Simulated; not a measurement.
# TaB2, PBEsol: a self-consistent calculation at fixed positions

Program: an electronic-structure code (development build), plane waves with its own PAW datasets. The cell is a crystal's, with a point defect. It was generated, and needn't be a real material.

## Input

Lengths are in Å, energies in eV and positions fractional. Keys for the starting density, mixing and convergence are left out.

```yaml
crystal:
  lattice:
    - [0.007555, 3.046175, 0.00847]
    - [3.036231, 0.007555, 0.004148]
    - [1.517091, 1.51706, -3.518552]
  atoms:
    - { symbol: Ta, position: [0.961561, 0.042321, 0.925089] }
    - { symbol: B, position: [0.221535, 0.788032, 0.457771] }
    - { symbol: B, position: [0.752589, 0.23496, 0.436923] }
kpoints:
  mp_grid: { grid: [6, 6, 5], shift: [0.5, 0.0, 0.5] }
magnetization:
  spin_polarized: false
scf:
  occupations: { method: fermi_dirac }
  lower_state_search: "off"
hamiltonian:
  pseudopotentials: { kind: paw }
  xc: pbesol
basis:
  ecutwfc: 420
```

## Result

- Free energy: -10110.4628 eV per cell, -3370.1543 eV per atom (its zero depends on the PAW datasets)
- Energy extrapolated to zero smearing: -10110.4268 eV per cell
- Valence electrons: 19
- k-points at the start of the run: 90
- Spin: not polarised

Electrons near each atom are the smooth valence density's integral over a sphere (radii in Å: Ta 1.40, B 1.15). The spheres may overlap, only waves up to 11 Å⁻¹ are summed, and the values aren't ionic charges.

| Atom | Electrons |
|---|---|
| Ta 1 | 11.66 |
| B 2 | 3.01 |
| B 3 | 3.01 |

Long-wave Fourier components of the smooth valence density, as the integral over the cell of the density times exp(-iG·r), in electrons:

| h k l | d, Å | Re | Im |
|---|---|---|---|
| 0 0 1 | 3.525 | 3.67 | 2.44 |
| 1 0 0 | 2.802 | 6.18 | 1.46 |
| 0 1 0 | 2.791 | 6.28 | -1.63 |
| 1 0 1 | 2.791 | 4.49 | 3.93 |
| 0 1 1 | 2.786 | 5.30 | 1.08 |
| 1 1 1 | 2.156 | 2.35 | 1.30 |
| 1 -1 0 | 2.145 | 2.21 | 1.79 |
| 1 0 -1 | 1.866 | 2.74 | -0.70 |
| 0 1 -1 | 1.861 | 2.13 | -1.91 |
| 0 1 2 | 1.856 | 2.43 | 1.94 |
| 1 0 2 | 1.856 | 1.15 | 2.64 |
| 1 1 0 | 1.844 | 3.57 | -0.03 |
| 1 1 2 | 1.834 | 2.18 | 2.54 |
| 1 -1 -1 | 1.834 | 3.36 | 0.04 |

This state isn't known to be the ground state.
